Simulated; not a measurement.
# NaCl, a composed functional: a self-consistent calculation at fixed positions

Program: an electronic-structure code (development build), plane waves with its own PAW datasets. The cell matches entry 1000041 of the Crystallography Open Database, at 1.038 times its volume per atom.

## Input

Lengths are in Å, energies in eV and positions fractional. Keys for the starting density, mixing and convergence are left out.

```yaml
crystal:
  lattice:
    - [0.0, 2.84499, 2.84499]
    - [2.84499, 0.0, 2.84499]
    - [2.84499, 2.84499, 0.0]
  atoms:
    - { symbol: Na, position: [0.0, 0.0, 0.0] }
    - { symbol: Cl, position: [0.5, 0.5, 0.5] }
kpoints:
  mp_grid: { grid: [6, 6, 6], shift: [0.0, 0.0, 0.0] }
magnetization:
  spin_polarized: false
scf:
  occupations: { method: tetrahedron }
  lower_state_search: "off"
hamiltonian:
  pseudopotentials: { kind: paw }
  xc: { exchange: { rpw86: 0.55, b88: 0.45 }, correlation: pbe }
basis:
  ecutwfc: 420
```

## Result

- Free energy: -2585.6505 eV per cell, -1292.8253 eV per atom (its zero depends on the PAW datasets)
- Valence electrons: 16
- k-points at the start of the run: 16
- Spin: not polarised

Electrons near each atom are the smooth valence density's integral over a sphere (radii in Å: Na 1.40, Cl 1.28). The spheres may overlap, only waves up to 11 Å⁻¹ are summed, and the values aren't ionic charges.

| Atom | Electrons |
|---|---|
| Na 1 | 8.24 |
| Cl 2 | 6.24 |

Long-wave Fourier components of the smooth valence density, as its integral over the cell times exp(-iG·r), in electrons:

| h k l | d, Å | Re | Im |
|---|---|---|---|
| 0 0 1 | 3.285 | 2.86 | 0.00 |
| 0 1 0 | 3.285 | 2.86 | 0.00 |
| 1 0 0 | 3.285 | 2.86 | 0.00 |
| 1 1 1 | 3.285 | 2.86 | 0.00 |
| 0 1 1 | 2.845 | 9.79 | 0.00 |
| 1 0 1 | 2.845 | 9.79 | 0.00 |
| 1 1 0 | 2.845 | 9.79 | 0.00 |
| 1 2 1 | 2.012 | 6.76 | 0.00 |
| 2 1 1 | 2.012 | 6.76 | 0.00 |
| 0 1 -1 | 2.012 | 6.76 | 0.00 |
| 1 0 -1 | 2.012 | 6.76 | 0.00 |
| 1 1 2 | 2.012 | 6.76 | 0.00 |
| 1 -1 0 | 2.012 | 6.76 | 0.00 |
| 0 1 2 | 1.716 | 3.99 | 0.00 |

This state isn't known to be the ground state.
